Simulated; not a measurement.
# NbF6Rb2, a composed functional: a self-consistent calculation at fixed positions

Program: an electronic-structure code (development build), plane waves with its own PAW datasets. The cell is strained, with displaced atoms. It was generated, and needn't be a real material.

## Input

Lengths are in Å, energies in eV and positions fractional. Keys for the starting density, mixing and convergence are left out.

```yaml
crystal:
  lattice:
    - [3.136415, 5.399572, -0.085175]
    - [-3.029874, 5.33806, -0.027181]
    - [-0.045859, -0.051295, 4.862512]
  atoms:
    - { symbol: Nb, position: [0.008207, 0.0022, 0.012092] }
    - { symbol: F, position: [0.149829, 0.692966, 0.207415] }
    - { symbol: F, position: [0.17395, 0.151732, 0.226967] }
    - { symbol: F, position: [0.702025, 0.129381, 0.200128] }
    - { symbol: F, position: [0.835177, 0.311391, 0.779347] }
    - { symbol: F, position: [0.306938, 0.834039, 0.789058] }
    - { symbol: F, position: [0.854671, 0.834593, 0.788116] }
    - { symbol: Rb, position: [0.340052, 0.336552, 0.673597] }
    - { symbol: Rb, position: [0.670324, 0.659712, 0.331622] }
kpoints:
  mp_grid: { grid: [4, 4, 4], shift: [0.0, 0.0, 0.5] }
magnetization:
  spin_polarized: false
scf:
  occupations: { method: fermi_dirac, width: 0.056 }
  lower_state_search: "off"
hamiltonian:
  pseudopotentials: { kind: paw }
  xc: { exchange: { b88: 0.31, rpbe: 0.69 }, correlation: pbe }
basis:
  ecutwfc: 420
```

## Result

- Free energy: -15984.7442 eV per cell, -1776.0827 eV per atom (its zero depends on the PAW datasets)
- Energy extrapolated to zero smearing: -15984.6776 eV per cell
- Valence electrons: 73
- k-points at the start of the run: 32
- Spin: not polarised

Electrons near each atom are the smooth valence density's integral over a sphere (radii in Å: Nb 1.40, F 0.96, Rb 1.40). The spheres may overlap, only waves up to 11 Å⁻¹ are summed, and the values aren't ionic charges.

| Atom | Electrons |
|---|---|
| Nb 1 | 12.12 |
| F 2 | 6.78 |
| F 3 | 6.74 |
| F 4 | 6.76 |
| F 5 | 6.74 |
| F 6 | 6.75 |
| F 7 | 6.73 |
| Rb 8 | 7.46 |
| Rb 9 | 7.46 |

Long-wave Fourier components of the smooth valence density, as its integral over the cell times exp(-iG·r), in electrons:

| h k l | d, Å | Re | Im |
|---|---|---|---|
| 1 0 0 | 5.392 | 13.2 | -0.43 |
| 1 1 0 | 5.367 | 13.3 | 0.65 |
| 0 1 0 | 5.301 | 13.1 | 1.09 |
| 0 0 1 | 4.861 | 12.4 | -0.42 |
| 1 0 -1 | 3.659 | 13.1 | 0.61 |
| 1 1 -1 | 3.641 | 12.3 | -0.31 |
| 0 1 1 | 3.593 | 12.0 | -1.50 |
| 0 1 -1 | 3.573 | 13.1 | 2.91 |
| 1 1 1 | 3.566 | 12.7 | 2.40 |
| 1 0 1 | 3.563 | 10.8 | -0.95 |
| 2 1 0 | 3.121 | 5.01 | 0.52 |
| 1 -1 0 | 3.082 | 5.17 | -1.28 |
| 1 2 0 | 3.069 | 4.46 | 1.45 |
| 2 0 0 | 2.696 | -14.1 | 0.48 |

This state isn't known to be the ground state.
